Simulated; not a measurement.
# Cu2Si2Ho2, a composed functional: a self-consistent calculation at fixed positions

Program: an electronic-structure code (development build), plane waves with its own PAW datasets. The cell is strained, with displaced atoms. It was generated, and needn't be a real material.

## Input

Lengths are in Å, energies in eV and positions fractional. Keys for the starting density, mixing and convergence are left out.

```yaml
crystal:
  lattice:
    - [4.084988, -0.015302, 0.006864]
    - [-2.055746, 3.515216, -0.012155]
    - [0.012203, -0.017908, 7.228339]
  atoms:
    - { symbol: Cu, position: [0.354867, 0.690682, 0.251804] }
    - { symbol: Cu, position: [0.692317, 0.349311, 0.746302] }
    - { symbol: Si, position: [0.333508, 0.657008, 0.749989] }
    - { symbol: Si, position: [0.643332, 0.323842, 0.256399] }
    - { symbol: Ho, position: [0.996053, 0.982661, 0.004876] }
    - { symbol: Ho, position: [0.995437, 0.018376, 0.505031] }
kpoints:
  mp_grid: { grid: [5, 5, 3], shift: [0.0, 0.0, 0.0] }
magnetization:
  spin_polarized: false
scf:
  occupations: { method: fermi_dirac, width: 0.0838 }
  lower_state_search: "off"
hamiltonian:
  pseudopotentials: { kind: paw }
  xc: { exchange: { rpbe: 0.66, rpw86: 0.34 }, correlation: pbesol }
basis:
  ecutwfc: 420
```

## Result

- Free energy: -37298.1525 eV per cell, -6216.3587 eV per atom (its zero depends on the PAW datasets)
- Energy extrapolated to zero smearing: -37297.6388 eV per cell
- Valence electrons: 88
- k-points at the start of the run: 38
- Spin: not polarised

Electrons near each atom are the smooth valence density's integral over a sphere (radii in Å: Cu 1.40, Si 1.40, Ho 1.40). The spheres may overlap, only waves up to 11 Å⁻¹ are summed, and the values aren't ionic charges.

| Atom | Electrons |
|---|---|
| Cu 1 | 18.94 |
| Cu 2 | 18.94 |
| Si 3 | 3.63 |
| Si 4 | 3.65 |
| Ho 5 | 19.04 |
| Ho 6 | 19.07 |

Long-wave Fourier components of the smooth valence density, as its integral over the cell times exp(-iG·r), in electrons:

| h k l | d, Å | Re | Im |
|---|---|---|---|
| 0 0 1 | 7.228 | -0.76 | 0.02 |
| 0 0 2 | 3.614 | -4.43 | -2.14 |
| 1 -1 0 | 3.542 | 11.8 | 1.26 |
| 1 0 0 | 3.518 | 13.1 | 2.92 |
| 0 1 0 | 3.507 | 13.4 | 1.67 |
| 1 -1 1 | 3.187 | 23.2 | -3.62 |
| 1 -1 -1 | 3.174 | -22.4 | -2.43 |
| 1 0 1 | 3.164 | -23.3 | 3.76 |
| 1 0 -1 | 3.163 | 23.8 | -4.33 |
| 0 1 -1 | 3.162 | -23.5 | 6.76 |
| 0 1 1 | 3.150 | 24.1 | -0.11 |
| 1 -1 2 | 2.536 | 37.7 | -0.94 |
| 0 1 -2 | 2.523 | 37.5 | -0.42 |
| 1 -1 -2 | 2.523 | 38.9 | 1.69 |

This state isn't known to be the ground state.
